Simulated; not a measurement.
# B5OsSi, r2SCAN: a self-consistent calculation at fixed positions

Program: an electronic-structure code (development build), plane waves with its own PAW datasets. The cell is a crystal's, with a point defect. It was generated, and needn't be a real material.

## Input

Lengths are in Å, energies in eV and positions fractional. Keys for the starting density, mixing and convergence are left out.

```yaml
crystal:
  lattice:
    - [4.212764, 0.013574, -0.029076]
    - [0.013574, 4.281677, 0.012652]
    - [-0.029076, 0.012652, 4.359349]
  atoms:
    - { symbol: B, position: [0.220416, 0.497105, 0.493922] }
    - { symbol: B, position: [0.476399, 0.222314, 0.49979] }
    - { symbol: B, position: [0.772015, 0.483604, 0.505527] }
    - { symbol: Os, position: [0.488988, 0.806611, 0.510725] }
    - { symbol: B, position: [0.477288, 0.483083, 0.224342] }
    - { symbol: B, position: [0.488749, 0.493295, 0.799981] }
    - { symbol: Si, position: [0.016673, 0.011478, 0.00705] }
kpoints:
  mp_grid: { grid: [4, 4, 4], shift: [0.5, 0.5, 0.0] }
magnetization:
  spin_polarized: false
scf:
  occupations: { method: fermi_dirac }
  lower_state_search: "off"
hamiltonian:
  pseudopotentials: { kind: paw }
  xc: r2scan
basis:
  ecutwfc: 500
```

## Result

- Free energy: -12808.2262 eV per cell, -1829.7466 eV per atom (its zero depends on the PAW datasets)
- Energy extrapolated to zero smearing: -12808.1886 eV per cell
- Valence electrons: 35
- k-points at the start of the run: 32
- Spin: not polarised

Electrons near each atom are the smooth valence density's integral over a sphere (radii in Å: B 1.15, Os 1.40, Si 1.40). The spheres may overlap, only waves up to 11 Å⁻¹ are summed, and the values aren't ionic charges.

| Atom | Electrons |
|---|---|
| B 1 | 4.29 |
| B 2 | 4.39 |
| B 3 | 3.83 |
| Os 4 | 16.62 |
| B 5 | 3.91 |
| B 6 | 3.72 |
| Si 7 | 2.62 |

Long-wave Fourier components of the smooth valence density, as its integral over the cell times exp(-iG·r), in electrons:

| h k l | d, Å | Re | Im |
|---|---|---|---|
| 0 0 1 | 4.359 | -15.4 | 0.61 |
| 0 1 0 | 4.282 | -1.78 | 8.46 |
| 1 0 0 | 4.212 | -15.3 | -1.79 |
| 0 1 1 | 3.064 | -0.86 | -6.96 |
| 1 0 -1 | 3.050 | 10.7 | 1.34 |
| 0 1 -1 | 3.046 | 0.53 | -7.44 |
| 1 1 0 | 3.013 | 0.41 | -7.11 |
| 1 0 1 | 3.009 | 10.2 | 0.14 |
| 1 -1 0 | 2.993 | -0.57 | 6.97 |
| 1 1 -1 | 2.485 | 2.75 | 6.22 |
| 1 -1 -1 | 2.483 | 4.67 | -5.37 |
| 1 1 1 | 2.472 | 4.10 | 5.78 |
| 1 -1 1 | 2.452 | 3.77 | -5.84 |
| 0 0 2 | 2.179 | 7.29 | -0.62 |

This state isn't known to be the ground state.
